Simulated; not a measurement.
# PrN, a composed functional: a self-consistent calculation at fixed positions

Program: an electronic-structure code (development build), plane waves with its own PAW datasets. The cell is a known structure type with other elements put in, at an estimated volume. It was generated, and needn't be a real material.

## Input

Lengths are in Å, energies in eV and positions fractional. Keys for the starting density, mixing and convergence are left out.

```yaml
crystal:
  lattice:
    - [0.0, 2.49827, 2.49827]
    - [2.49827, 0.0, 2.49827]
    - [2.49827, 2.49827, 0.0]
  atoms:
    - { symbol: Pr, position: [0.5, 0.5, 0.5], spin: 2.0 }
    - { symbol: "N", position: [0.0, 0.0, 0.0], spin: 0.0 }
kpoints:
  mp_grid: { grid: [4, 4, 4], shift: [0, 0, 0] }
magnetization:
  spin_polarized: true
scf:
  occupations: { method: methfessel_paxton, width: 0.2576 }
hamiltonian:
  pseudopotentials: { kind: paw }
  xc:
    exchange: hjs_pbesol
    correlation: pbesol
    exx: { coeff: 0.173, omega: 0.154 }
basis:
  ecutwfc: 420
```

## Result

The hybrid ran on the mesh above. Its free energy and density were then corrected to a 6×6×6 mesh, by adding the change that a PBEsol run showed between the two meshes.

- Free energy: -7243.1012 eV per cell, -3621.5506 eV per atom (its zero depends on the PAW datasets)
- Valence electrons: 18
- Spin: collinear
- Total spin moment of the cell: about 1.9 μB

Electrons near each atom are the smooth valence density's integral over a sphere (radii in Å: Pr 1.40, N 1.02). The spheres may overlap, only waves up to 11 Å⁻¹ are summed, and the values aren't ionic charges. The spin moments are the program's own, from other spheres that don't overlap.

| Atom | Electrons | Spin moment, μB |
|---|---|---|
| Pr 1 | 10.56 | 1.83 |
| N 2 | 4.85 | -0.11 |

Long-wave Fourier components of the smooth valence density, as its integral over the cell times exp(-iG·r), in electrons:

| h k l | d, Å | Re | Im |
|---|---|---|---|
| 0 0 1 | 2.885 | -1.92 | 0.00 |
| 0 1 0 | 2.885 | -1.89 | 0.00 |
| 1 0 0 | 2.885 | -1.89 | 0.00 |
| 1 1 1 | 2.885 | -1.89 | 0.00 |
| 0 1 1 | 2.498 | 7.08 | 0.00 |
| 1 0 1 | 2.498 | 7.08 | 0.00 |
| 1 1 0 | 2.498 | 7.08 | 0.00 |
| 0 1 -1 | 1.766 | 3.04 | 0.00 |
| 1 0 -1 | 1.766 | 3.04 | 0.00 |
| 1 1 2 | 1.766 | 3.04 | 0.00 |
| 1 -1 0 | 1.766 | 3.02 | 0.00 |
| 1 2 1 | 1.766 | 3.02 | 0.00 |
| 2 1 1 | 1.766 | 3.02 | 0.00 |
| 0 1 2 | 1.506 | 0.39 | 0.00 |

A later search on this cell and these settings reached a lower state, so the state above isn't the ground state. An open f shell has many self-consistent states, and a run often ends in a higher one.
